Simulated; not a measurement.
# Ir4As4S4, a composed functional: a self-consistent calculation at fixed positions

Program: an electronic-structure code (development build), plane waves with its own PAW datasets. The cell is a slab in vacuum. It was generated, and needn't be a real material.

## Input

Lengths are in Å, energies in eV and positions fractional. Keys for the starting density, mixing and convergence are left out.

```yaml
crystal:
  lattice:
    - [5.595371, 0.0, 0.0]
    - [-0.182501, 5.971975, 0.0]
    - [0.0, 0.0, 14.785203]
  atoms:
    - { symbol: Ir, position: [0.983011, 0.768217, 0.290021] }
    - { symbol: Ir, position: [0.498913, 0.29634, 0.286608] }
    - { symbol: Ir, position: [0.497212, 0.747536, 0.099658] }
    - { symbol: Ir, position: [0.991292, 0.271856, 0.10104] }
    - { symbol: As, position: [0.615015, 0.133128, 0.142307] }
    - { symbol: As, position: [0.125589, 0.887693, 0.049713] }
    - { symbol: As, position: [0.118883, 0.163461, 0.243467] }
    - { symbol: As, position: [0.613526, 0.909506, 0.332779] }
    - { symbol: S, position: [0.370246, 0.368062, 0.055904] }
    - { symbol: S, position: [0.866502, 0.643263, 0.144705] }
    - { symbol: S, position: [0.885017, 0.394628, 0.335798] }
    - { symbol: S, position: [0.383842, 0.642203, 0.245216] }
kpoints:
  mp_grid: { grid: [3, 3, 1], shift: [0.5, 0.0, 0.0] }
magnetization:
  spin_polarized: false
scf:
  occupations: { method: fermi_dirac }
  lower_state_search: "off"
hamiltonian:
  pseudopotentials: { kind: paw }
  xc: { exchange: rpw86, correlation: lyp }
basis:
  ecutwfc: 420
```

## Result

- Free energy: -71216.3597 eV per cell, -5934.6966 eV per atom (its zero depends on the PAW datasets)
- Energy extrapolated to zero smearing: -71216.3013 eV per cell
- Valence electrons: 152
- k-points at the start of the run: 5
- Spin: not polarised

Electrons near each atom are the smooth valence density's integral over a sphere (radii in Å: Ir 1.40, As 1.40, S 1.32). The spheres may overlap, only waves up to 11 Å⁻¹ are summed, and the values aren't ionic charges.

| Atom | Electrons |
|---|---|
| Ir 1 | 16.11 |
| Ir 2 | 16.31 |
| Ir 3 | 16.23 |
| Ir 4 | 16.31 |
| As 5 | 14.51 |
| As 6 | 14.11 |
| As 7 | 14.54 |
| As 8 | 14.21 |
| S 9 | 5.53 |
| S 10 | 5.65 |
| S 11 | 5.51 |
| S 12 | 5.69 |

Long-wave Fourier components of the smooth valence density, as the integral over the cell of the density times exp(-iG·r), in electrons:

| h k l | d, Å | Re | Im |
|---|---|---|---|
| 0 0 1 | 14.785 | 41.5 | -112 |
| 0 0 2 | 7.393 | -35.3 | -29.9 |
| 0 1 0 | 5.972 | 19.2 | -3.88 |
| 1 0 0 | 5.593 | -1.03 | 1.05 |
| 0 1 1 | 5.537 | -1.21 | -14.6 |
| 0 1 -1 | 5.537 | 12.4 | 11.4 |
| 1 0 1 | 5.231 | 9.68 | -7.66 |
| 1 0 -1 | 5.231 | -0.67 | -13.5 |
| 0 0 3 | 4.928 | 18.7 | -9.92 |
| 0 1 2 | 4.646 | -9.59 | 7.97 |
| 0 1 -2 | 4.646 | 6.22 | 13.2 |
| 1 0 2 | 4.460 | -2.93 | -9.53 |
| 1 0 -2 | 4.460 | 10.1 | -4.85 |
| 1 -1 0 | 4.146 | 1.68 | 1.85 |

This state isn't known to be the ground state.
